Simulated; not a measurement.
# CrSe, r2SCAN0: a self-consistent calculation at fixed positions

Program: an electronic-structure code (development build), plane waves with its own PAW datasets. The cell is a known structure type with other elements put in, at an estimated volume. It was generated, and needn't be a real material.

## Input

Lengths are in Å, energies in eV and positions fractional. Keys for the starting density, mixing and convergence are left out.

```yaml
crystal:
  lattice:
    - [0.0, 2.663923, 2.663923]
    - [2.663923, 0.0, 2.663923]
    - [2.663923, 2.663923, 0.0]
  atoms:
    - { symbol: Cr, position: [0.0, 0.0, 0.0], spin: 3.0 }
    - { symbol: Se, position: [0.5, 0.5, 0.5] }
kpoints:
  mp_grid: { grid: [4, 4, 4], shift: [0, 0, 0] }
magnetization:
  spin_polarized: true
scf:
  occupations: { method: fermi_dirac }
hamiltonian:
  pseudopotentials: { kind: paw }
  xc: r2scan0
basis:
  ecutwfc: 500
```

## Result

The hybrid ran on the mesh above. Its free energy and density were then corrected to a 6×6×6 mesh, by adding the change that an r2SCAN run showed between the two meshes.

- Free energy: -8860.2712 eV per cell, -4430.1356 eV per atom (its zero depends on the PAW datasets)
- Valence electrons: 30
- Spin: collinear
- Total spin moment of the cell: about 4.0 μB

Electrons near each atom are the smooth valence density's integral over a sphere (radii in Å: Cr 1.40, Se 1.40). The spheres may overlap, only waves up to 11 Å⁻¹ are summed, and the values aren't ionic charges. The spin moments are the program's own, from other spheres that don't overlap.

| Atom | Electrons | Spin moment, μB |
|---|---|---|
| Cr 1 | 12.98 | 3.71 |
| Se 2 | 15.30 | -0.06 |

Long-wave Fourier components of the smooth valence density, as the integral over the cell of the density times exp(-iG·r), in electrons:

| h k l | d, Å | Re | Im |
|---|---|---|---|
| 0 1 0 | 3.076 | -1.60 | 0.00 |
| 1 0 0 | 3.076 | -1.60 | 0.00 |
| 1 1 1 | 3.076 | -1.60 | 0.00 |
| 0 0 1 | 3.076 | -1.60 | 0.00 |
| 0 1 1 | 2.664 | 18.7 | 0.00 |
| 1 0 1 | 2.664 | 18.6 | 0.00 |
| 1 1 0 | 2.664 | 18.7 | 0.00 |
| 1 -1 0 | 1.884 | 13.5 | 0.00 |
| 1 2 1 | 1.884 | 13.6 | 0.00 |
| 2 1 1 | 1.884 | 13.5 | 0.00 |
| 0 1 -1 | 1.884 | 13.5 | 0.00 |
| 1 0 -1 | 1.884 | 13.6 | 0.00 |
| 1 1 2 | 1.884 | 13.5 | 0.00 |
| 0 2 1 | 1.606 | -0.91 | 0.00 |

This state isn't known to be the ground state. The atoms' spin moments are those before the correction to the finer mesh.
